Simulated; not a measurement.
# Ag2Hg2Li2S6, PBE: a self-consistent calculation at fixed positions

Program: an electronic-structure code (development build), plane waves with its own PAW datasets. The cell is a known structure type with other elements put in, then strained and with its atoms displaced. It was generated, and needn't be a real material.

## Input

Lengths are in Å, energies in eV and positions fractional. Keys for the starting density, mixing and convergence are left out.

```yaml
crystal:
  lattice:
    - [-7.724597, 0.018842, -0.105694]
    - [-1.355931, -5.336345, 2.846087]
    - [-1.383432, 5.457425, 3.060419]
  atoms:
    - { symbol: Ag, position: [0.760604, 0.934545, 0.993976] }
    - { symbol: Ag, position: [0.242063, 0.046907, 0.99222] }
    - { symbol: Hg, position: [0.227063, 0.678539, 0.353384] }
    - { symbol: Hg, position: [0.695678, 0.375702, 0.700092] }
    - { symbol: Li, position: [0.724088, 0.651808, 0.370387] }
    - { symbol: Li, position: [0.221844, 0.332281, 0.649497] }
    - { symbol: S, position: [0.582976, 0.431698, 0.424257] }
    - { symbol: S, position: [0.068475, 0.481855, 0.420207] }
    - { symbol: S, position: [0.017433, 0.171751, 0.732305] }
    - { symbol: S, position: [0.511221, 0.743094, 0.167631] }
    - { symbol: S, position: [0.572425, 0.013028, 0.779615] }
    - { symbol: S, position: [0.035153, 0.75343, 0.029728] }
kpoints:
  mp_grid: { grid: [3, 4, 4], shift: [0.5, 0.0, 0.0] }
magnetization:
  spin_polarized: false
scf:
  occupations: { method: fermi_dirac, width: 0.011 }
  lower_state_search: "off"
hamiltonian:
  pseudopotentials: { kind: paw }
  xc: pbe
basis:
  ecutwfc: 420
```

## Result

- Free energy: -48628.7712 eV per cell, -4052.3976 eV per atom (its zero depends on the PAW datasets)
- Energy extrapolated to zero smearing: -48628.7704 eV per cell
- Valence electrons: 120
- k-points at the start of the run: 26
- Spin: not polarised

Electrons near each atom are the smooth valence density's integral over a sphere (radii in Å: Ag 1.40, Hg 1.40, Li 1.40, S 1.32). The spheres may overlap, only waves up to 11 Å⁻¹ are summed, and the values aren't ionic charges.

| Atom | Electrons |
|---|---|
| Ag 1 | 18.13 |
| Ag 2 | 17.90 |
| Hg 3 | 18.95 |
| Hg 4 | 18.67 |
| Li 5 | 3.27 |
| Li 6 | 2.99 |
| S 7 | 5.36 |
| S 8 | 5.73 |
| S 9 | 5.18 |
| S 10 | 5.25 |
| S 11 | 5.27 |
| S 12 | 5.22 |

Long-wave Fourier components of the smooth valence density, as its integral over the cell times exp(-iG·r), in electrons:

| h k l | d, Å | Re | Im |
|---|---|---|---|
| 1 0 0 | 7.052 | -0.77 | 0.53 |
| 0 1 -1 | 5.394 | 14.3 | -1.31 |
| 0 0 1 | 5.292 | 13.3 | 4.14 |
| 1 0 1 | 5.225 | -22.8 | 1.04 |
| 0 1 0 | 5.119 | 6.71 | 7.20 |
| 1 1 0 | 5.099 | 14.4 | -0.36 |
| 1 1 -1 | 4.309 | -29.9 | -1.24 |
| 1 -1 1 | 4.260 | 33.0 | 4.41 |
| 1 0 -1 | 3.651 | 24.2 | 6.42 |
| 2 0 1 | 3.586 | -7.07 | 8.41 |
| 1 -1 0 | 3.579 | -7.28 | -5.76 |
| 2 1 0 | 3.558 | -14.9 | 7.85 |
| 2 0 0 | 3.526 | -40.3 | -24.4 |
| 1 1 1 | 3.253 | -6.53 | -0.78 |

This state isn't known to be the ground state.
